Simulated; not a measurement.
# O8C4H4, PBE: a self-consistent calculation at fixed positions

Program: an electronic-structure code (development build), plane waves with its own PAW datasets. The cell is strained, with displaced atoms. It was generated, and needn't be a real material.

## Input

Lengths are in Å, energies in eV and positions fractional. Keys for the starting density, mixing and convergence are left out.

```yaml
crystal:
  lattice:
    - [5.322504, -5.0e-05, -0.000169]
    - [-5.6e-05, 5.949859, 0.000157]
    - [-2.387072, 0.00015, 4.848633]
  atoms:
    - { symbol: O, position: [0.320097, 0.611642, 0.173815] }
    - { symbol: O, position: [0.705057, 0.106927, 0.322273] }
    - { symbol: O, position: [0.671614, 0.394355, 0.833581] }
    - { symbol: O, position: [0.321891, 0.90561, 0.679085] }
    - { symbol: O, position: [0.174108, 0.391886, 0.802315] }
    - { symbol: O, position: [0.836887, 0.8973, 0.716528] }
    - { symbol: O, position: [0.818063, 0.614511, 0.179754] }
    - { symbol: O, position: [0.154723, 0.102882, 0.30314] }
    - { symbol: C, position: [0.350079, 0.505434, 0.982934] }
    - { symbol: C, position: [0.654192, 0.005447, 0.520235] }
    - { symbol: C, position: [0.646885, 0.477269, 0.99854] }
    - { symbol: C, position: [0.355157, 0.99568, 0.505866] }
    - { symbol: H, position: [0.988158, 0.379903, 0.800694] }
    - { symbol: H, position: [0.999194, 0.901158, 0.703263] }
    - { symbol: H, position: [0.001452, 0.606826, 0.180619] }
    - { symbol: H, position: [0.994682, 0.096983, 0.320208] }
kpoints:
  mp_grid: { grid: [4, 3, 4], shift: [0.5, 0.5, 0.0] }
magnetization:
  spin_polarized: false
scf:
  occupations: { method: fermi_dirac }
  lower_state_search: "off"
hamiltonian:
  pseudopotentials: { kind: paw }
  xc: pbe
basis:
  ecutwfc: 420
```

## Result

- Free energy: -5600.1496 eV per cell, -350.0094 eV per atom (its zero depends on the PAW datasets)
- Energy extrapolated to zero smearing: -5600.1496 eV per cell
- Valence electrons: 68
- k-points at the start of the run: 24
- Spin: not polarised

Electrons near each atom are the smooth valence density's integral over a sphere (radii in Å: O 0.95, C 1.06, H 0.66). The spheres may overlap, only waves up to 11 Å⁻¹ are summed, and the values aren't ionic charges.

| Atom | Electrons |
|---|---|
| O 1 | 5.89 |
| O 2 | 5.79 |
| O 3 | 6.28 |
| O 4 | 6.10 |
| O 5 | 6.19 |
| O 6 | 6.20 |
| O 7 | 6.11 |
| O 8 | 6.16 |
| C 9 | 5.70 |
| C 10 | 5.22 |
| C 11 | 6.40 |
| C 12 | 5.85 |
| H 13 | 0.98 |
| H 14 | 1.25 |
| H 15 | 1.04 |
| H 16 | 1.29 |

Long-wave Fourier components of the smooth valence density, as its integral over the cell times exp(-iG·r), in electrons:

| h k l | d, Å | Re | Im |
|---|---|---|---|
| 0 1 0 | 5.950 | 0.82 | -0.42 |
| 0 0 1 | 4.849 | 1.71 | 0.98 |
| 1 0 0 | 4.775 | -2.63 | 0.59 |
| 1 0 -1 | 4.553 | -1.37 | 2.08 |
| 0 1 1 | 3.759 | -22.5 | 0.98 |
| 0 1 -1 | 3.759 | -23.4 | 0.53 |
| 1 1 0 | 3.724 | 2.39 | -0.09 |
| 1 -1 0 | 3.724 | 0.96 | 0.57 |
| 1 -1 -1 | 3.616 | 5.27 | -0.80 |
| 1 1 -1 | 3.616 | 6.80 | 2.16 |
| 0 2 0 | 2.975 | 17.1 | 0.09 |
| 1 0 1 | 2.833 | 0.16 | -0.19 |
| 1 0 -2 | 2.695 | -5.03 | -0.51 |
| 2 0 -1 | 2.657 | -0.31 | -0.85 |

This state isn't known to be the ground state.
